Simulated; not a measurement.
# Pd3Ti3Sn3, PBE: a self-consistent calculation at fixed positions

Program: an electronic-structure code (development build), plane waves with its own PAW datasets. The cell is a known structure type with other elements put in, at an estimated volume. It was generated, and needn't be a real material.

## Input

Lengths are in Å, energies in eV and positions fractional. Keys for the starting density, mixing and convergence are left out.

```yaml
crystal:
  lattice:
    - [6.934301, 0.0, 0.0]
    - [-3.467151, 6.005286, 0.0]
    - [0.0, 0.0, 3.885435]
  atoms:
    - { symbol: Pd, position: [0.2585, 0.0, 0.5] }
    - { symbol: Pd, position: [0.7415, 0.7415, 0.5] }
    - { symbol: Pd, position: [0.0, 0.2585, 0.5] }
    - { symbol: Ti, position: [0.5863, 0.0, 0.0] }
    - { symbol: Ti, position: [0.4137, 0.4137, 0.0] }
    - { symbol: Ti, position: [0.0, 0.5863, 0.0] }
    - { symbol: Sn, position: [0.33333, 0.66667, 0.5] }
    - { symbol: Sn, position: [0.66667, 0.33333, 0.5] }
    - { symbol: Sn, position: [0.0, 0.0, 0.0] }
kpoints:
  mp_grid: { grid: [3, 3, 5], shift: [0.0, 0.0, 0.5] }
magnetization:
  spin_polarized: false
scf:
  occupations: { method: cold, width: 0.0538 }
  lower_state_search: "off"
hamiltonian:
  pseudopotentials: { kind: paw }
  xc: pbe
basis:
  ecutwfc: 420
```

## Result

- Free energy: -46494.0229 eV per cell, -5166.0025 eV per atom (its zero depends on the PAW datasets)
- Energy extrapolated to zero smearing: -46494.0220 eV per cell
- Valence electrons: 132
- k-points at the start of the run: 9
- Spin: not polarised

Electrons near each atom are the smooth valence density's integral over a sphere (radii in Å: Pd 1.40, Ti 1.40, Sn 1.40). The spheres may overlap, only waves up to 11 Å⁻¹ are summed, and the values aren't ionic charges.

| Atom | Electrons |
|---|---|
| Pd 1 | 17.47 |
| Pd 2 | 17.47 |
| Pd 3 | 17.47 |
| Ti 4 | 10.71 |
| Ti 5 | 10.71 |
| Ti 6 | 10.71 |
| Sn 7 | 12.65 |
| Sn 8 | 12.65 |
| Sn 9 | 12.61 |

Long-wave Fourier components of the smooth valence density, as the integral over the cell of the density times exp(-iG·r), in electrons:

| h k l | d, Å | Re | Im |
|---|---|---|---|
| 0 1 0 | 6.005 | 6.93 | 0.00 |
| 1 0 0 | 6.005 | 6.93 | 0.00 |
| 1 -1 0 | 6.005 | 6.93 | 0.00 |
| 0 0 1 | 3.885 | -25.2 | 0.00 |
| 1 -2 0 | 3.467 | 3.19 | -11.7 |
| 1 1 0 | 3.467 | 3.19 | -11.7 |
| 2 -1 0 | 3.467 | 3.19 | 11.7 |
| 0 1 1 | 3.262 | 0.93 | 0.00 |
| 0 1 -1 | 3.262 | 0.93 | 0.00 |
| 1 0 1 | 3.262 | 0.93 | 0.00 |
| 1 0 -1 | 3.262 | 0.93 | 0.00 |
| 1 -1 1 | 3.262 | 0.93 | 0.00 |
| 1 -1 -1 | 3.262 | 0.93 | 0.00 |
| 0 2 0 | 3.003 | 2.40 | 0.00 |

This state isn't known to be the ground state.
